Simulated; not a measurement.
# I2CH2Mg2Br4, a composed functional: a self-consistent calculation at fixed positions

Program: an electronic-structure code (development build), plane waves with its own PAW datasets. The cell is a stack of two films. It was generated, and needn't be a real material.

## Input

Lengths are in Å, energies in eV and positions fractional. Keys for the starting density, mixing and convergence are left out.

```yaml
crystal:
  lattice:
    - [4.14963, 0.002403, 0.002785]
    - [1.614249, -7.031788, 0.002208]
    - [0.006748, -0.001603, 10.057681]
  atoms:
    - { symbol: I, position: [0.92261, 0.997123, 0.220352] }
    - { symbol: I, position: [0.080879, 0.506303, 0.329885] }
    - { symbol: C, position: [0.87488, 0.708272, 0.180417] }
    - { symbol: H, position: [0.639004, 0.710966, 0.168473] }
    - { symbol: H, position: [0.967378, 0.669268, 0.076561] }
    - { symbol: Mg, position: [0.056706, 0.065924, 0.577537] }
    - { symbol: Mg, position: [0.657844, 0.849119, 0.852382] }
    - { symbol: Br, position: [0.38672, 0.34116, 0.547474] }
    - { symbol: Br, position: [0.024663, 0.117157, 0.828625] }
    - { symbol: Br, position: [0.671378, 0.806082, 0.599062] }
    - { symbol: Br, position: [0.278965, 0.590238, 0.873124] }
kpoints:
  mp_grid: { grid: [5, 3, 2], shift: [0.0, 0.0, 0.0] }
magnetization:
  spin_polarized: false
scf:
  occupations: { method: gaussian, width: 0.0645 }
  lower_state_search: "off"
hamiltonian:
  pseudopotentials: { kind: paw }
  xc: { exchange: r2scan, correlation: pbe }
basis:
  ecutwfc: 500
```

## Result

- Free energy: -30369.0729 eV per cell, -2760.8248 eV per atom (its zero depends on the PAW datasets)
- Energy extrapolated to zero smearing: -30369.0729 eV per cell
- Valence electrons: 88
- k-points at the start of the run: 16
- Spin: not polarised

Electrons near each atom are the smooth valence density's integral over a sphere (radii in Å: I 1.40, C 1.06, H 0.66, Mg 1.40, Br 1.40). The spheres may overlap, only waves up to 11 Å⁻¹ are summed, and the values aren't ionic charges.

| Atom | Electrons |
|---|---|
| I 1 | 15.10 |
| I 2 | 15.17 |
| C 3 | 4.28 |
| H 4 | 1.04 |
| H 5 | 0.84 |
| Mg 6 | 8.69 |
| Mg 7 | 8.69 |
| Br 8 | 6.18 |
| Br 9 | 6.16 |
| Br 10 | 6.17 |
| Br 11 | 6.13 |

Long-wave Fourier components of the smooth valence density, as its integral over the cell times exp(-iG·r), in electrons:

| h k l | d, Å | Re | Im |
|---|---|---|---|
| 0 0 1 | 10.058 | -8.40 | -6.58 |
| 0 1 0 | 7.033 | 9.91 | 9.46 |
| 0 1 1 | 5.764 | 5.08 | 17.9 |
| 0 1 -1 | 5.763 | 4.47 | 2.16 |
| 0 0 2 | 5.029 | -17.3 | 5.47 |
| 0 1 2 | 4.091 | -9.01 | -22.9 |
| 0 1 -2 | 4.090 | -1.21 | 10.7 |
| 1 0 0 | 4.045 | 25.3 | 2.32 |
| 1 1 0 | 3.903 | -4.48 | 12.1 |
| 1 0 1 | 3.754 | -3.64 | -12.4 |
| 1 0 -1 | 3.751 | -5.66 | 27.7 |
| 1 1 1 | 3.640 | 16.5 | 0.67 |
| 1 1 -1 | 3.637 | -11.3 | 1.39 |
| 0 2 0 | 3.516 | 19.7 | -2.58 |

This state isn't known to be the ground state.
